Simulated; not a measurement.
# P2Cu2Th, r2SCAN: a self-consistent calculation at fixed positions

Program: an electronic-structure code (development build), plane waves with its own PAW datasets. The cell is disordered. It was generated, and needn't be a real material.

## Input

Lengths are in Å, energies in eV and positions fractional. Keys for the starting density, mixing and convergence are left out.

```yaml
crystal:
  lattice:
    - [5.201827, -0.218065, -0.484134]
    - [-1.123701, 4.27715, -0.731192]
    - [0.015739, -0.077711, 4.308579]
  atoms:
    - { symbol: P, position: [0.038313, 0.847724, 0.145976] }
    - { symbol: P, position: [0.254404, 0.013957, 0.644214] }
    - { symbol: Cu, position: [0.780383, 0.860782, 0.66722] }
    - { symbol: Cu, position: [0.31534, 0.570089, 0.85018] }
    - { symbol: Th, position: [0.618414, 0.233593, 0.220283] }
kpoints:
  mp_grid: { grid: [4, 4, 4], shift: [0.5, 0.5, 0.0] }
magnetization:
  spin_polarized: false
scf:
  occupations: { method: fermi_dirac }
  lower_state_search: "off"
hamiltonian:
  pseudopotentials: { kind: paw }
  xc: r2scan
basis:
  ecutwfc: 500
```

## Result

- Free energy: -28025.9799 eV per cell, -5605.1960 eV per atom (its zero depends on the PAW datasets)
- Energy extrapolated to zero smearing: -28025.9377 eV per cell
- Valence electrons: 60
- k-points at the start of the run: 32
- Spin: not polarised

Electrons near each atom are the smooth valence density's integral over a sphere (radii in Å: P 1.39, Cu 1.40, Th 1.40). The spheres may overlap, only waves up to 11 Å⁻¹ are summed, and the values aren't ionic charges.

| Atom | Electrons |
|---|---|
| P 1 | 4.74 |
| P 2 | 4.86 |
| Cu 3 | 18.71 |
| Cu 4 | 18.64 |
| Th 5 | 8.54 |

Long-wave Fourier components of the smooth valence density, as its integral over the cell times exp(-iG·r), in electrons:

| h k l | d, Å | Re | Im |
|---|---|---|---|
| 1 0 0 | 4.975 | -5.98 | 1.95 |
| 0 1 0 | 4.210 | 1.10 | 15.4 |
| 0 0 1 | 4.193 | 2.74 | 21.2 |
| 1 -1 0 | 3.820 | 10.4 | 14.8 |
| 1 0 -1 | 3.465 | -7.24 | -13.4 |
| 0 1 -1 | 3.352 | 4.81 | 0.80 |
| 1 0 1 | 2.998 | -2.30 | -14.7 |
| 1 -1 1 | 2.947 | -26.8 | 17.6 |
| 1 1 0 | 2.828 | 4.52 | 22.4 |
| 1 -1 -1 | 2.714 | 12.5 | -7.56 |
| 0 1 1 | 2.696 | -27.9 | -3.91 |
| 1 1 -1 | 2.638 | 23.9 | 3.39 |
| 2 -1 0 | 2.489 | 9.67 | 6.65 |
| 2 0 0 | 2.487 | -21.1 | 11.8 |

This state isn't known to be the ground state.
